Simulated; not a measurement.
# P8Ba6, LDA: a self-consistent calculation at fixed positions

Program: an electronic-structure code (development build), plane waves with its own PAW datasets. The cell is a slab in vacuum. It was generated, and needn't be a real material.

## Input

Lengths are in Å, energies in eV and positions fractional. Keys for the starting density, mixing and convergence are left out.

```yaml
crystal:
  lattice:
    - [9.632084, 0.0, 0.0]
    - [2.095516, -5.933362, 0.0]
    - [0.0, 0.0, 22.94955397]
  atoms:
    - { symbol: P, position: [0.852338, 0.72565, 0.52158486] }
    - { symbol: P, position: [0.143718, 0.09343, 0.64731701] }
    - { symbol: P, position: [0.355952, 0.239485, 0.47959414] }
    - { symbol: P, position: [0.654357, 0.570266, 0.35268299] }
    - { symbol: P, position: [0.005971, 0.861032, 0.36542296] }
    - { symbol: P, position: [0.998008, 0.891891, 0.4688849] }
    - { symbol: P, position: [0.50249, 0.381659, 0.63326322] }
    - { symbol: P, position: [0.489649, 0.371648, 0.53078158] }
    - { symbol: Ba, position: [0.161473, 0.56967, 0.58614425] }
    - { symbol: Ba, position: [0.834884, 0.21917, 0.58230644] }
    - { symbol: Ba, position: [0.662498, 0.04019, 0.41504567] }
    - { symbol: Ba, position: [0.327724, 0.733205, 0.42182437] }
    - { symbol: Ba, position: [0.997466, 0.386607, 0.41905335] }
    - { symbol: Ba, position: [0.499268, 0.877945, 0.58375351] }
kpoints:
  mp_grid: { grid: [2, 3, 1], shift: [0.0, 0.5, 0.0] }
magnetization:
  spin_polarized: false
scf:
  occupations: { method: fermi_dirac }
hamiltonian:
  pseudopotentials: { kind: paw }
  xc: lda
basis:
  ecutwfc: 420
```

## Result

- Free energy: -40491.1301 eV per cell, -2892.2236 eV per atom (its zero depends on the PAW datasets)
- Energy extrapolated to zero smearing: -40490.8268 eV per cell
- Valence electrons: 100
- k-points at the start of the run: 4
- Spin: not polarised

Electrons near each atom are the smooth valence density's integral over a sphere (radii in Å: P 1.39, Ba 1.40). The spheres may overlap, only waves up to 11 Å⁻¹ are summed, and the values aren't ionic charges.

| Atom | Electrons |
|---|---|
| P 1 | 4.41 |
| P 2 | 4.05 |
| P 3 | 4.59 |
| P 4 | 4.03 |
| P 5 | 4.25 |
| P 6 | 4.47 |
| P 7 | 4.27 |
| P 8 | 4.66 |
| Ba 9 | 7.36 |
| Ba 10 | 7.36 |
| Ba 11 | 7.36 |
| Ba 12 | 7.36 |
| Ba 13 | 7.35 |
| Ba 14 | 7.34 |

Long-wave Fourier components of the smooth valence density, as its integral over the cell times exp(-iG·r), in electrons:

| h k l | d, Å | Re | Im |
|---|---|---|---|
| 0 0 1 | 22.950 | -82.7 | 0.43 |
| 0 0 2 | 11.475 | 41.7 | -0.54 |
| 1 0 0 | 9.082 | 0.61 | -0.14 |
| 1 0 1 | 8.445 | 5.00 | -3.00 |
| 1 0 -1 | 8.445 | -5.82 | 3.44 |
| 0 0 3 | 7.650 | -0.74 | 0.21 |
| 1 0 2 | 7.122 | -5.40 | 4.77 |
| 1 0 -2 | 7.122 | 5.41 | -5.57 |
| 1 1 0 | 5.958 | 5.46 | 6.35 |
| 0 1 0 | 5.933 | 0.11 | 1.07 |
| 1 0 3 | 5.851 | 0.16 | -4.54 |
| 1 0 -3 | 5.851 | 0.45 | 5.61 |
| 1 1 1 | 5.767 | -3.01 | -6.73 |
| 1 1 -1 | 5.767 | -3.29 | -8.00 |

This state isn't known to be the ground state.
